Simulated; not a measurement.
# Ir5Hf2B8, a composed functional: a self-consistent calculation at fixed positions

Program: an electronic-structure code (development build), plane waves with its own PAW datasets. The cell is a crystal's, with a point defect. It was generated, and needn't be a real material.

## Input

Lengths are in Å, energies in eV and positions fractional. Keys for the starting density, mixing and convergence are left out.

```yaml
crystal:
  lattice:
    - [7.589364, -0.001137, 0.002003]
    - [-3.795667, 6.572613, -0.001324]
    - [0.000925, -0.000172, 3.504565]
  atoms:
    - { symbol: Ir, position: [0.076708, 0.338608, 0.218114] }
    - { symbol: Ir, position: [0.770074, 0.075892, 0.758759] }
    - { symbol: Ir, position: [0.685095, 0.764917, 0.28133] }
    - { symbol: Ir, position: [0.920461, 0.695032, 0.767341] }
    - { symbol: Ir, position: [0.278632, 0.938121, 0.256592] }
    - { symbol: Hf, position: [0.33278, 0.684486, 0.797118] }
    - { symbol: Hf, position: [0.674202, 0.341073, 0.284649] }
    - { symbol: B, position: [0.999806, 0.979242, 0.043167] }
    - { symbol: B, position: [0.000833, 0.00209, 0.498012] }
    - { symbol: B, position: [0.387667, 0.412095, 0.288914] }
    - { symbol: B, position: [0.945999, 0.39941, 0.769641] }
    - { symbol: B, position: [0.566858, 0.950975, 0.259889] }
    - { symbol: B, position: [0.611346, 0.555381, 0.770975] }
    - { symbol: B, position: [0.041382, 0.605269, 0.219643] }
    - { symbol: B, position: [0.438343, 0.057087, 0.802918] }
kpoints:
  mp_grid: { grid: [3, 3, 5], shift: [0.0, 0.0, 0.5] }
magnetization:
  spin_polarized: false
scf:
  occupations: { method: fermi_dirac }
  lower_state_search: "off"
hamiltonian:
  pseudopotentials: { kind: paw }
  xc:
    exchange: { pbe: { weight: 1.0, kappa: 1.097, mu: 0.2547 } }
    correlation: { pbe: { weight: 1.0, beta: 0.0782 } }
basis:
  ecutwfc: 420
```

## Result

- Free energy: -92762.3669 eV per cell, -6184.1578 eV per atom (its zero depends on the PAW datasets)
- Energy extrapolated to zero smearing: -92762.2904 eV per cell
- Valence electrons: 161
- k-points at the start of the run: 23
- Spin: not polarised

Electrons near each atom are the smooth valence density's integral over a sphere (radii in Å: Ir 1.40, Hf 1.40, B 1.15). The spheres may overlap, only waves up to 11 Å⁻¹ are summed, and the values aren't ionic charges.

| Atom | Electrons |
|---|---|
| Ir 1 | 16.36 |
| Ir 2 | 16.39 |
| Ir 3 | 16.49 |
| Ir 4 | 16.53 |
| Ir 5 | 16.49 |
| Hf 6 | 24.09 |
| Hf 7 | 24.10 |
| B 8 | 3.24 |
| B 9 | 3.18 |
| B 10 | 2.57 |
| B 11 | 3.21 |
| B 12 | 3.32 |
| B 13 | 3.02 |
| B 14 | 3.16 |
| B 15 | 3.11 |

Long-wave Fourier components of the smooth valence density, as its integral over the cell times exp(-iG·r), in electrons:

| h k l | d, Å | Re | Im |
|---|---|---|---|
| 1 -1 0 | 6.573 | -23.2 | 6.21 |
| 0 1 0 | 6.572 | -5.26 | 16.6 |
| 1 0 0 | 6.572 | -1.40 | 14.9 |
| 1 -2 0 | 3.795 | 6.14 | -7.62 |
| 2 -1 0 | 3.795 | 21.0 | 15.4 |
| 1 1 0 | 3.794 | 17.2 | -7.20 |
| 0 0 1 | 3.505 | 3.67 | -11.9 |
| 2 -2 0 | 3.287 | -34.1 | 4.57 |
| 0 2 0 | 3.286 | -21.7 | 7.56 |
| 2 0 0 | 3.286 | -27.7 | -0.09 |
| 1 -1 1 | 3.093 | -24.1 | 1.26 |
| 1 0 1 | 3.093 | 11.1 | -2.93 |
| 0 1 -1 | 3.092 | 26.5 | 2.80 |
| 0 1 1 | 3.092 | -29.5 | 7.60 |

This state isn't known to be the ground state.
